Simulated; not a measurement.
# Bi2Ag2Cs4, LDA: a self-consistent calculation at fixed positions

Program: an electronic-structure code (development build), plane waves with its own PAW datasets. The cell is a known structure type with other elements put in, at an estimated volume, with no exact symmetry. It was generated, and needn't be a real material.

## Input

Lengths are in Å, energies in eV and positions fractional. Keys for the starting density, mixing and convergence are left out.

```yaml
crystal:
  lattice:
    - [5.66625146, 4.6085927, 0.07728387]
    - [5.5209404, -4.42548064, 0.05679631]
    - [-0.08037207, -0.01547554, -6.44632231]
  atoms:
    - { symbol: Bi, position: [0.243286, 0.752564, 0.738664] }
    - { symbol: Bi, position: [0.766367, 0.218151, 0.252841] }
    - { symbol: Ag, position: [0.502921, 0.484157, 0.983999] }
    - { symbol: Ag, position: [0.510384, 0.491451, 0.511893] }
    - { symbol: Cs, position: [0.693004, 0.977869, 0.747048] }
    - { symbol: Cs, position: [0.312582, 0.00219, 0.240202] }
    - { symbol: Cs, position: [0.980159, 0.668465, 0.257365] }
    - { symbol: Cs, position: [0.009819, 0.33141, 0.765385] }
kpoints:
  mp_grid: { grid: [3, 3, 3], shift: [0.0, 0.5, 0.0] }
magnetization:
  spin_polarized: false
scf:
  occupations: { method: fermi_dirac }
  lower_state_search: "off"
hamiltonian:
  pseudopotentials: { kind: paw }
  xc: lda
basis:
  ecutwfc: 420
```

## Result

- Free energy: -61109.9290 eV per cell, -7638.7411 eV per atom (its zero depends on the PAW datasets)
- Energy extrapolated to zero smearing: -61109.9271 eV per cell
- Valence electrons: 104
- k-points at the start of the run: 14
- Spin: not polarised

Electrons near each atom are the smooth valence density's integral over a sphere (radii in Å: Bi 1.40, Ag 1.40, Cs 1.40). The spheres may overlap, only waves up to 11 Å⁻¹ are summed, and the values aren't ionic charges.

| Atom | Electrons |
|---|---|
| Bi 1 | 12.96 |
| Bi 2 | 12.94 |
| Ag 3 | 17.96 |
| Ag 4 | 17.98 |
| Cs 5 | 6.68 |
| Cs 6 | 6.68 |
| Cs 7 | 6.69 |
| Cs 8 | 6.69 |

Long-wave Fourier components of the smooth valence density, as its integral over the cell times exp(-iG·r), in electrons:

| h k l | d, Å | Re | Im |
|---|---|---|---|
| 1 0 0 | 7.139 | -24.2 | 1.96 |
| 0 1 0 | 6.917 | -24.9 | -1.56 |
| 0 0 1 | 6.445 | -0.56 | 2.97 |
| 1 1 0 | 5.590 | 45.6 | 2.21 |
| 1 0 -1 | 4.829 | -13.5 | 2.70 |
| 0 1 -1 | 4.744 | 13.9 | 2.87 |
| 1 0 1 | 4.740 | 13.6 | -3.91 |
| 0 1 1 | 4.687 | -13.5 | -6.93 |
| 1 -1 0 | 4.515 | 1.77 | -0.90 |
| 1 1 -1 | 4.275 | -1.10 | -2.15 |
| 1 1 1 | 4.173 | -1.34 | 2.97 |
| 1 -1 -1 | 3.705 | 12.6 | -2.27 |
| 1 -1 1 | 3.691 | -11.3 | 2.73 |
| 2 0 0 | 3.570 | 11.6 | -0.54 |

This state isn't known to be the ground state.
